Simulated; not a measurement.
# Co2CrIn, r2SCAN: a self-consistent calculation at fixed positions

Program: an electronic-structure code (development build), plane waves with its own PAW datasets. The cell is a crystal's, with a point defect. It was generated, and needn't be a real material.

## Input

Lengths are in Å, energies in eV and positions fractional. Keys for the starting density, mixing and convergence are left out.

```yaml
crystal:
  lattice:
    - [-0.020055, 3.034098, 2.99888]
    - [2.940834, 0.009824, 2.969001]
    - [2.976426, 3.039811, -0.025768]
  atoms:
    - { symbol: Co, position: [0.270406, 0.211921, 0.277562] }
    - { symbol: Co, position: [0.78763, 0.709618, 0.756712] }
    - { symbol: Cr, position: [0.025197, 0.010123, 0.0009] }
    - { symbol: In, position: [0.473388, 0.540067, 0.511037] }
kpoints:
  mp_grid: { grid: [5, 5, 5], shift: [0.0, 0.5, 0.0] }
magnetization:
  spin_polarized: false
scf:
  occupations: { method: methfessel_paxton, width: 0.0777 }
  lower_state_search: "off"
hamiltonian:
  pseudopotentials: { kind: paw }
  xc: r2scan
basis:
  ecutwfc: 500
```

## Result

- Free energy: -19254.7386 eV per cell, -4813.6847 eV per atom (its zero depends on the PAW datasets)
- Energy extrapolated to zero smearing: -19254.7379 eV per cell
- Valence electrons: 61
- k-points at the start of the run: 63
- Spin: not polarised

Electrons near each atom are the smooth valence density's integral over a sphere (radii in Å: Co 1.39, Cr 1.40, In 1.40). The spheres may overlap, only waves up to 11 Å⁻¹ are summed, and the values aren't ionic charges.

| Atom | Electrons |
|---|---|
| Co 1 | 16.91 |
| Co 2 | 16.89 |
| Cr 3 | 13.42 |
| In 4 | 11.94 |

Long-wave Fourier components of the smooth valence density, as the integral over the cell of the density times exp(-iG·r), in electrons:

| h k l | d, Å | Re | Im |
|---|---|---|---|
| 0 0 1 | 3.489 | -0.06 | 0.73 |
| 1 0 0 | 3.480 | 3.14 | -3.31 |
| 1 1 1 | 3.448 | 2.05 | -1.02 |
| 0 1 0 | 3.433 | 1.78 | 1.41 |
| 1 0 1 | 3.032 | -7.47 | 6.53 |
| 1 1 0 | 2.996 | -8.57 | -4.36 |
| 0 1 1 | 2.968 | -8.49 | -6.54 |
| 2 1 1 | 2.133 | 31.3 | -7.08 |
| 0 1 -1 | 2.130 | 30.9 | 5.65 |
| 1 0 -1 | 2.129 | 31.9 | -1.35 |
| 1 1 2 | 2.127 | 31.6 | -5.77 |
| 1 -1 0 | 2.116 | 29.8 | -6.92 |
| 1 2 1 | 2.089 | 30.6 | 0.07 |
| 1 0 2 | 1.828 | 2.90 | -1.63 |

This state isn't known to be the ground state. Spin polarisation was switched off, and a magnetic state may lie much lower.
